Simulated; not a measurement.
# Ni2Ho, PBE: a self-consistent calculation at fixed positions

Program: an electronic-structure code (development build), plane waves with its own PAW datasets. The cell is a known structure type with other elements put in, then strained and with its atoms displaced. It was generated, and needn't be a real material.

## Input

Lengths are in Å, energies in eV and positions fractional. Keys for the starting density, mixing and convergence are left out.

```yaml
crystal:
  lattice:
    - [0.021659, 2.785484, 2.742642]
    - [2.852595, 0.018305, 2.745996]
    - [2.917335, 2.853579, -0.046435]
  atoms:
    - { symbol: Ni, position: [0.315619, 0.259295, 0.193338] }
    - { symbol: Ni, position: [0.983232, 0.025347, 0.969607] }
    - { symbol: Ho, position: [0.564681, 0.51612, 0.440271] }
kpoints:
  mp_grid: { grid: [6, 6, 5], shift: [0.0, 0.0, 0.5] }
magnetization:
  spin_polarized: false
scf:
  occupations: { method: fermi_dirac }
  lower_state_search: "off"
hamiltonian:
  pseudopotentials: { kind: paw }
  xc: pbe
basis:
  ecutwfc: 420
```

## Result

- Free energy: -22995.2296 eV per cell, -7665.0765 eV per atom (its zero depends on the PAW datasets)
- Energy extrapolated to zero smearing: -22994.8848 eV per cell
- Valence electrons: 57
- k-points at the start of the run: 92
- Spin: not polarised

Electrons near each atom are the smooth valence density's integral over a sphere (radii in Å: Ni 1.38, Ho 1.40). The spheres may overlap, only waves up to 11 Å⁻¹ are summed, and the values aren't ionic charges.

| Atom | Electrons |
|---|---|
| Ni 1 | 18.29 |
| Ni 2 | 17.91 |
| Ho 3 | 19.45 |

Long-wave Fourier components of the smooth valence density, as its integral over the cell times exp(-iG·r), in electrons:

| h k l | d, Å | Re | Im |
|---|---|---|---|
| 0 0 1 | 3.321 | 5.49 | -16.0 |
| 1 1 1 | 3.248 | 1.43 | 17.9 |
| 0 1 0 | 3.222 | -1.09 | -14.9 |
| 1 0 0 | 3.216 | -4.73 | -5.77 |
| 0 1 1 | 2.873 | 13.2 | 0.06 |
| 1 0 1 | 2.809 | 12.4 | 4.21 |
| 1 1 0 | 2.767 | 12.6 | -0.97 |
| 1 1 2 | 2.039 | 29.7 | 8.26 |
| 1 0 -1 | 2.008 | 24.7 | -14.8 |
| 0 1 -1 | 1.989 | 27.6 | -12.0 |
| 1 -1 0 | 1.979 | 28.5 | -3.66 |
| 1 2 1 | 1.978 | 29.6 | -4.14 |
| 2 1 1 | 1.954 | 26.6 | -7.35 |
| 0 1 2 | 1.748 | -2.79 | 4.62 |

This state isn't known to be the ground state.
